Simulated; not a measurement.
# Cr2Ni2Br6, a composed functional: a self-consistent calculation at fixed positions

Program: an electronic-structure code (development build), plane waves with its own PAW datasets. The cell is a known structure type with other elements put in, then strained and with its atoms displaced. It was generated, and needn't be a real material.

## Input

Lengths are in Å, energies in eV and positions fractional. Keys for the starting density, mixing and convergence are left out.

```yaml
crystal:
  lattice:
    - [6.770773, -0.038289, 0.053335]
    - [-3.418546, 5.862983, -0.059194]
    - [0.044515, -0.031347, 5.611929]
  atoms:
    - { symbol: Cr, position: [0.326534, 0.677147, 0.750661] }
    - { symbol: Cr, position: [0.665285, 0.352418, 0.251013] }
    - { symbol: Ni, position: [0.022127, 0.012267, 0.017996] }
    - { symbol: Ni, position: [0.994362, 0.000682, 0.495649] }
    - { symbol: Br, position: [0.154262, 0.300421, 0.23913] }
    - { symbol: Br, position: [0.824589, 0.128674, 0.719649] }
    - { symbol: Br, position: [0.713092, 0.863722, 0.254403] }
    - { symbol: Br, position: [0.829491, 0.687561, 0.746145] }
    - { symbol: Br, position: [0.159422, 0.837634, 0.253628] }
    - { symbol: Br, position: [0.325923, 0.143632, 0.758698] }
kpoints:
  mp_grid: { grid: [3, 3, 3], shift: [0.5, 0.5, 0.0] }
magnetization:
  spin_polarized: false
scf:
  occupations: { method: cold, width: 0.1235 }
  lower_state_search: "off"
hamiltonian:
  pseudopotentials: { kind: paw }
  xc: { exchange: r2scan, correlation: pbe }
basis:
  ecutwfc: 500
```

## Result

- Free energy: -35197.9360 eV per cell, -3519.7936 eV per atom (its zero depends on the PAW datasets)
- Energy extrapolated to zero smearing: -35197.9351 eV per cell
- Valence electrons: 106
- k-points at the start of the run: 14
- Spin: not polarised

Electrons near each atom are the smooth valence density's integral over a sphere (radii in Å: Cr 1.40, Ni 1.38, Br 1.40). The spheres may overlap, only waves up to 11 Å⁻¹ are summed, and the values aren't ionic charges.

| Atom | Electrons |
|---|---|
| Cr 1 | 12.49 |
| Cr 2 | 12.48 |
| Ni 3 | 18.47 |
| Ni 4 | 18.57 |
| Br 5 | 6.51 |
| Br 6 | 6.38 |
| Br 7 | 6.50 |
| Br 8 | 6.27 |
| Br 9 | 6.30 |
| Br 10 | 6.26 |

Long-wave Fourier components of the smooth valence density, as its integral over the cell times exp(-iG·r), in electrons:

| h k l | d, Å | Re | Im |
|---|---|---|---|
| 1 -1 0 | 5.887 | 29.2 | -2.02 |
| 0 1 0 | 5.843 | 30.2 | 0.27 |
| 1 0 0 | 5.830 | 28.5 | -0.92 |
| 0 0 1 | 5.611 | -0.89 | -2.36 |
| 1 -1 1 | 4.101 | -12.1 | -6.74 |
| 0 1 -1 | 4.070 | 12.5 | -0.97 |
| 1 0 1 | 4.059 | 11.3 | -7.46 |
| 1 0 -1 | 4.027 | -12.5 | -0.65 |
| 0 1 1 | 4.025 | -13.9 | -1.32 |
| 1 -1 -1 | 4.023 | 12.8 | 2.47 |
| 1 -2 0 | 3.393 | 41.6 | 5.85 |
| 2 -1 0 | 3.385 | 41.2 | 3.11 |
| 1 1 0 | 3.360 | 41.5 | -2.63 |
| 2 -2 0 | 2.943 | 9.76 | -1.92 |

This state isn't known to be the ground state.
